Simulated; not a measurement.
# Mo2Rb4H8Tl, a composed functional: a self-consistent calculation at fixed positions

Program: an electronic-structure code (development build), plane waves with its own PAW datasets. The cell is a crystal's, with a point defect. It was generated, and needn't be a real material.

## Input

Lengths are in Å, energies in eV and positions fractional. Keys for the starting density, mixing and convergence are left out.

```yaml
crystal:
  lattice:
    - [0.070137, 6.810108, 0.060848]
    - [6.678881, -3.333845, -0.100064]
    - [3.636548, -0.030185, -7.171409]
  atoms:
    - { symbol: Mo, position: [0.156405, 0.337824, 0.766317] }
    - { symbol: Mo, position: [0.806824, 0.64957, 0.219789] }
    - { symbol: Rb, position: [0.849199, 0.700125, 0.732242] }
    - { symbol: Rb, position: [0.176497, 0.306435, 0.264998] }
    - { symbol: Rb, position: [0.502209, 0.01535, 0.761743] }
    - { symbol: Rb, position: [0.496909, 0.989699, 0.227606] }
    - { symbol: H, position: [0.319178, 0.657279, 0.620645] }
    - { symbol: H, position: [0.678887, 0.33212, 0.382505] }
    - { symbol: H, position: [0.080988, 0.149073, 0.658203] }
    - { symbol: H, position: [0.904098, 0.815896, 0.35744] }
    - { symbol: H, position: [0.382382, 0.289536, 0.911063] }
    - { symbol: H, position: [0.091029, 0.723144, 0.086229] }
    - { symbol: H, position: [0.622027, 0.719722, 0.088528] }
    - { symbol: H, position: [0.913153, 0.304027, 0.897055] }
    - { symbol: Tl, position: [0.071088, 0.968886, 0.939326] }
kpoints:
  mp_grid: { grid: [3, 3, 3], shift: [0.0, 0.5, 0.0] }
magnetization:
  spin_polarized: false
scf:
  occupations: { method: fermi_dirac, width: 0.0116 }
  lower_state_search: "off"
hamiltonian:
  pseudopotentials: { kind: paw }
  xc:
    exchange: { pbe: { weight: 1.0, kappa: 0.606, mu: 0.1311 } }
    correlation: pbe
basis:
  ecutwfc: 420
```

## Result

- Free energy: -34044.8200 eV per cell, -2269.6547 eV per atom (its zero depends on the PAW datasets)
- Energy extrapolated to zero smearing: -34044.8184 eV per cell
- Valence electrons: 85
- k-points at the start of the run: 14
- Spin: not polarised

Electrons near each atom are the smooth valence density's integral over a sphere (radii in Å: Mo 1.40, Rb 1.40, H 0.66, Tl 1.40). The spheres may overlap, only waves up to 11 Å⁻¹ are summed, and the values aren't ionic charges.

| Atom | Electrons |
|---|---|
| Mo 1 | 12.78 |
| Mo 2 | 12.71 |
| Rb 3 | 7.47 |
| Rb 4 | 7.44 |
| Rb 5 | 7.47 |
| Rb 6 | 7.44 |
| H 7 | 0.61 |
| H 8 | 0.61 |
| H 9 | 0.65 |
| H 10 | 0.61 |
| H 11 | 0.59 |
| H 12 | 0.67 |
| H 13 | 0.66 |
| H 14 | 0.63 |
| Tl 15 | 11.97 |

Long-wave Fourier components of the smooth valence density, as its integral over the cell times exp(-iG·r), in electrons:

| h k l | d, Å | Re | Im |
|---|---|---|---|
| 0 0 1 | 7.132 | 15.0 | 4.56 |
| 0 1 1 | 6.188 | 18.4 | 7.59 |
| 1 0 0 | 5.981 | 14.8 | -3.92 |
| 0 1 0 | 5.955 | 5.76 | 1.55 |
| 1 -1 0 | 5.843 | 16.0 | -6.44 |
| 1 -1 -1 | 5.177 | 15.3 | -7.22 |
| 1 0 1 | 5.163 | 19.7 | 3.57 |
| 1 0 -1 | 4.163 | -4.10 | -8.74 |
| 1 -1 1 | 4.062 | -1.15 | -4.54 |
| 0 1 2 | 3.973 | 17.5 | 8.55 |
| 0 1 -1 | 3.791 | -0.26 | -1.84 |
| 1 1 1 | 3.757 | 0.22 | 0.32 |
| 1 -2 -1 | 3.693 | -6.49 | -7.81 |
| 0 0 2 | 3.566 | -30.1 | 3.45 |

This state isn't known to be the ground state.
